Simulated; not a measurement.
# HgNd3Sb4Au4, PBEsol: a self-consistent calculation at fixed positions

Program: an electronic-structure code (development build), plane waves with its own PAW datasets. The cell is a crystal's, with a point defect. It was generated, and needn't be a real material.

## Input

Lengths are in Å, energies in eV and positions fractional. Keys for the starting density, mixing and convergence are left out.

```yaml
crystal:
  lattice:
    - [2.227418, 3.886074, -0.002665]
    - [-4.53573, 0.046698, 0.002594]
    - [-0.009331, -0.005685, 16.498576]
  atoms:
    - { symbol: Hg, position: [0.957551, 0.010697, 0.003148] }
    - { symbol: Nd, position: [0.03195, 0.01311, 0.495048] }
    - { symbol: Sb, position: [0.676405, 0.365597, 0.106317] }
    - { symbol: Sb, position: [0.375081, 0.655873, 0.608273] }
    - { symbol: Sb, position: [0.626927, 0.326884, 0.382016] }
    - { symbol: Sb, position: [0.348274, 0.626513, 0.887721] }
    - { symbol: Au, position: [0.708601, 0.351408, 0.651503] }
    - { symbol: Au, position: [0.376511, 0.684281, 0.164136] }
    - { symbol: Au, position: [0.694717, 0.358803, 0.839604] }
    - { symbol: Au, position: [0.316188, 0.636798, 0.345423] }
    - { symbol: Nd, position: [0.974257, 0.989334, 0.253837] }
    - { symbol: Nd, position: [0.009522, 0.008032, 0.758271] }
kpoints:
  mp_grid: { grid: [5, 5, 2], shift: [0.0, 0.5, 0.5] }
magnetization:
  spin_polarized: false
scf:
  occupations: { method: gaussian, width: 0.0959 }
  lower_state_search: "off"
hamiltonian:
  pseudopotentials: { kind: paw }
  xc: pbesol
basis:
  ecutwfc: 420
```

## Result

- Free energy: -113036.8646 eV per cell, -9419.7387 eV per atom (its zero depends on the PAW datasets)
- Energy extrapolated to zero smearing: -113036.6364 eV per cell
- Valence electrons: 198
- k-points at the start of the run: 25
- Spin: not polarised

Electrons near each atom are the smooth valence density's integral over a sphere (radii in Å: Hg 1.40, Nd 1.40, Sb 1.40, Au 1.40). The spheres may overlap, only waves up to 11 Å⁻¹ are summed, and the values aren't ionic charges.

| Atom | Electrons |
|---|---|
| Hg 1 | 18.51 |
| Nd 2 | 11.53 |
| Sb 3 | 13.12 |
| Sb 4 | 13.28 |
| Sb 5 | 13.38 |
| Sb 6 | 13.22 |
| Au 7 | 17.98 |
| Au 8 | 18.01 |
| Au 9 | 18.08 |
| Au 10 | 18.08 |
| Nd 11 | 11.60 |
| Nd 12 | 11.57 |

Long-wave Fourier components of the smooth valence density, as its integral over the cell times exp(-iG·r), in electrons:

| h k l | d, Å | Re | Im |
|---|---|---|---|
| 0 0 1 | 16.499 | 5.13 | -1.51 |
| 0 0 2 | 8.249 | -12.5 | 2.51 |
| 0 0 3 | 5.500 | 6.10 | 0.71 |
| 0 0 4 | 4.125 | -38.3 | -6.97 |
| 0 1 0 | 3.958 | -17.2 | -1.22 |
| 1 0 0 | 3.909 | -10.5 | 8.16 |
| 1 -1 0 | 3.888 | 1.30 | 8.32 |
| 0 1 1 | 3.850 | 23.5 | -2.67 |
| 0 1 -1 | 3.849 | -11.4 | 4.01 |
| 1 0 -1 | 3.804 | 24.7 | 2.90 |
| 1 0 1 | 3.803 | -11.1 | 13.0 |
| 1 -1 -1 | 3.785 | -8.04 | 7.22 |
| 1 -1 1 | 3.783 | 22.7 | 2.56 |
| 0 1 2 | 3.570 | 17.2 | -4.85 |

This state isn't known to be the ground state.
